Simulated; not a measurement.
# KAlCd2O8, BLYP with spin-orbit coupling: a self-consistent calculation at fixed positions

Program: an electronic-structure code (development build), plane waves with its own PAW datasets. The cell is a known structure type with other elements put in, at an estimated volume. It was generated, and needn't be a real material.

## Input

Lengths are in Å, energies in eV and positions fractional. Keys for the starting density, mixing and convergence are left out.

```yaml
crystal:
  lattice:
    - [4.838657, 0.0, 0.0]
    - [-2.419328, 4.190404, 0.0]
    - [0.0, 0.0, 8.184383]
  atoms:
    - { symbol: K, position: [0.0, 0.0, 0.0] }
    - { symbol: Al, position: [0.0, 0.0, 0.5] }
    - { symbol: Cd, position: [0.3333, 0.6667, 0.222] }
    - { symbol: Cd, position: [0.6667, 0.3333, 0.778] }
    - { symbol: O, position: [0.3333, 0.6667, 0.016] }
    - { symbol: O, position: [0.6667, 0.3333, 0.984] }
    - { symbol: O, position: [0.328, 0.344, 0.317] }
    - { symbol: O, position: [0.656, 0.984, 0.317] }
    - { symbol: O, position: [0.016, 0.672, 0.317] }
    - { symbol: O, position: [0.344, 0.328, 0.683] }
    - { symbol: O, position: [0.984, 0.656, 0.683] }
    - { symbol: O, position: [0.672, 0.016, 0.683] }
kpoints:
  mp_grid: { grid: [4, 4, 3], shift: [0.0, 0.0, 0.0] }
magnetization:
  noncollinear: true
  spin_orbit: true
scf:
  occupations: { method: fermi_dirac }
hamiltonian:
  pseudopotentials: { kind: paw_fr }
  xc: blyp
basis:
  ecutwfc: 420
```

## Result

- Free energy: -23155.4904 eV per cell, -1929.6242 eV per atom (its zero depends on the PAW datasets)
- Energy extrapolated to zero smearing: -23155.2601 eV per cell
- Valence electrons: 100
- k-points at the start of the run: 17
- Spin: spinor wavefunctions, with every site's spin moment under 0.01 μB

Electrons near each atom are the smooth valence density's integral over a sphere (radii in Å: K 1.40, Al 1.40, Cd 1.40, O 0.95). The spheres may overlap, only waves up to 11 Å⁻¹ are summed, and the values aren't ionic charges.

| Atom | Electrons |
|---|---|
| K 1 | 7.88 |
| Al 2 | 1.75 |
| Cd 3 | 21.38 |
| Cd 4 | 21.38 |
| O 5 | 5.69 |
| O 6 | 5.69 |
| O 7 | 5.65 |
| O 8 | 5.65 |
| O 9 | 5.65 |
| O 10 | 5.65 |
| O 11 | 5.65 |
| O 12 | 5.65 |

Long-wave Fourier components of the smooth valence density, as its integral over the cell times exp(-iG·r), in electrons:

| h k l | d, Å | Re | Im |
|---|---|---|---|
| 0 0 1 | 8.184 | 9.67 | 0.00 |
| 1 0 0 | 4.190 | -13.9 | 0.00 |
| 0 1 0 | 4.190 | -13.9 | 0.00 |
| 1 -1 0 | 4.190 | -13.9 | 0.00 |
| 0 0 2 | 4.092 | -32.5 | 0.00 |
| 1 0 1 | 3.730 | -29.8 | 0.00 |
| 1 0 -1 | 3.730 | 25.4 | 0.00 |
| 0 1 1 | 3.730 | 25.4 | 0.00 |
| 0 1 -1 | 3.730 | -29.8 | 0.00 |
| 1 -1 1 | 3.730 | 25.4 | 0.00 |
| 1 -1 -1 | 3.730 | -29.8 | 0.00 |
| 1 0 2 | 2.928 | 4.93 | 0.00 |
| 1 0 -2 | 2.928 | 21.6 | 0.00 |
| 0 1 2 | 2.928 | 21.6 | 0.00 |

A later search on this cell and these settings reached a lower state, so the state above isn't the ground state.
